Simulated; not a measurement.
# RhNaH3, PBE: a self-consistent calculation at fixed positions

Program: an electronic-structure code (development build), plane waves with its own PAW datasets. The cell is a known structure type with other elements put in, then strained and with its atoms displaced. It was generated, and needn't be a real material.

## Input

Lengths are in Å, energies in eV and positions fractional. Keys for the starting density, mixing and convergence are left out.

```yaml
crystal:
  lattice:
    - [3.576821, 0.010329, 0.000865]
    - [0.010329, 3.598107, -0.004381]
    - [0.000865, -0.004381, 3.584204]
  atoms:
    - { symbol: Rh, position: [0.988004, 0.005369, 0.975951] }
    - { symbol: Na, position: [0.477006, 0.52664, 0.501881] }
    - { symbol: H, position: [0.503768, 0.990056, 0.010915] }
    - { symbol: H, position: [0.995461, 0.501923, 0.000964] }
    - { symbol: H, position: [0.008255, 0.017589, 0.513519] }
kpoints:
  mp_grid: { grid: [5, 5, 5], shift: [0.5, 0.5, 0.0] }
magnetization:
  spin_polarized: false
scf:
  occupations: { method: fermi_dirac }
  lower_state_search: "off"
hamiltonian:
  pseudopotentials: { kind: paw }
  xc: pbe
basis:
  ecutwfc: 420
```

## Result

- Free energy: -7938.1257 eV per cell, -1587.6251 eV per atom (its zero depends on the PAW datasets)
- Energy extrapolated to zero smearing: -7938.1084 eV per cell
- Valence electrons: 29
- k-points at the start of the run: 63
- Spin: not polarised

Electrons near each atom are the smooth valence density's integral over a sphere (radii in Å: Rh 1.40, Na 1.40, H 0.66). The spheres may overlap, only waves up to 11 Å⁻¹ are summed, and the values aren't ionic charges.

| Atom | Electrons |
|---|---|
| Rh 1 | 16.45 |
| Na 2 | 8.37 |
| H 3 | 0.68 |
| H 4 | 0.67 |
| H 5 | 0.70 |

Long-wave Fourier components of the smooth valence density, as its integral over the cell times exp(-iG·r), in electrons:

| h k l | d, Å | Re | Im |
|---|---|---|---|
| 0 1 0 | 3.598 | 5.91 | 0.76 |
| 0 0 1 | 3.584 | 5.66 | 1.97 |
| 1 0 0 | 3.577 | 5.82 | -0.10 |
| 1 1 0 | 2.544 | 14.7 | 0.12 |
| 0 1 -1 | 2.542 | 14.5 | -2.57 |
| 0 1 1 | 2.536 | 14.5 | 0.11 |
| 1 0 1 | 2.532 | 14.4 | 3.03 |
| 1 0 -1 | 2.531 | 14.5 | 0.23 |
| 1 -1 0 | 2.529 | 14.3 | 2.94 |
| 1 1 -1 | 2.076 | 0.21 | -0.75 |
| 1 1 1 | 2.073 | 0.12 | 1.68 |
| 1 -1 1 | 2.069 | 0.24 | 0.28 |
| 1 -1 -1 | 2.065 | 0.51 | -2.12 |
| 0 2 0 | 1.799 | 11.2 | -2.01 |

This state isn't known to be the ground state.
